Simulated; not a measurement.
# Pd6Ti4, PBEsol with spin-orbit coupling: a self-consistent calculation at fixed positions

Program: an electronic-structure code (development build), plane waves with its own PAW datasets. The cell is a known structure type with other elements put in, at an estimated volume. It was generated, and needn't be a real material.

## Input

Lengths are in Å, energies in eV and positions fractional. Keys for the starting density, mixing and convergence are left out.

```yaml
crystal:
  lattice:
    - [3.187962, 0.0, 0.0]
    - [0.0, 3.187962, 0.0]
    - [0.0, 0.0, 14.208328]
  atoms:
    - { symbol: Pd, position: [0.0, 0.5, 0.245] }
    - { symbol: Pd, position: [0.5, 0.0, 0.755] }
    - { symbol: Pd, position: [0.0, 0.5, 0.665] }
    - { symbol: Pd, position: [0.5, 0.0, 0.335] }
    - { symbol: Ti, position: [0.0, 0.5, 0.435] }
    - { symbol: Ti, position: [0.5, 0.0, 0.565] }
    - { symbol: Pd, position: [0.0, 0.5, 0.045] }
    - { symbol: Pd, position: [0.5, 0.0, 0.955] }
    - { symbol: Ti, position: [0.0, 0.5, 0.855] }
    - { symbol: Ti, position: [0.5, 0.0, 0.145] }
kpoints:
  mp_grid: { grid: [6, 6, 2], shift: [0.0, 0.0, 0.5] }
magnetization:
  noncollinear: true
  spin_orbit: true
scf:
  occupations: { method: fermi_dirac }
hamiltonian:
  pseudopotentials: { kind: paw_fr }
  xc: pbesol
basis:
  ecutwfc: 420
```

## Result

- Free energy: -51352.8068 eV per cell, -5135.2807 eV per atom (its zero depends on the PAW datasets)
- Energy extrapolated to zero smearing: -51352.6828 eV per cell
- Valence electrons: 156
- k-points at the start of the run: 10
- Spin: spinor wavefunctions, with every site's spin moment under 0.01 μB

Electrons near each atom are the smooth valence density's integral over a sphere (radii in Å: Pd 1.40, Ti 1.40). The spheres may overlap, only waves up to 11 Å⁻¹ are summed, and the values aren't ionic charges.

| Atom | Electrons |
|---|---|
| Pd 1 | 17.67 |
| Pd 2 | 17.67 |
| Pd 3 | 17.64 |
| Pd 4 | 17.64 |
| Ti 5 | 10.97 |
| Ti 6 | 10.97 |
| Pd 7 | 17.67 |
| Pd 8 | 17.67 |
| Ti 9 | 11.11 |
| Ti 10 | 11.11 |

Long-wave Fourier components of the smooth valence density, as its integral over the cell times exp(-iG·r), in electrons:

| h k l | d, Å | Re | Im |
|---|---|---|---|
| 0 0 1 | 14.208 | 9.88 | 0.00 |
| 0 0 2 | 7.104 | -11.6 | 0.00 |
| 0 0 3 | 4.736 | 22.8 | 0.00 |
| 0 0 4 | 3.552 | 7.60 | 0.00 |
| 0 1 1 | 3.111 | 0.00 | 4.15 |
| 0 1 -1 | 3.111 | 0.00 | -4.15 |
| 1 0 1 | 3.111 | 0.00 | -4.15 |
| 1 0 -1 | 3.111 | 0.00 | 4.15 |
| 0 1 2 | 2.909 | 0.00 | 9.48 |
| 0 1 -2 | 2.909 | 0.00 | -9.48 |
| 1 0 2 | 2.909 | 0.00 | -9.48 |
| 1 0 -2 | 2.909 | 0.00 | 9.48 |
| 0 0 5 | 2.842 | 1.05 | 0.00 |
| 0 1 3 | 2.645 | 0.00 | 1.32 |

This state isn't known to be the ground state.
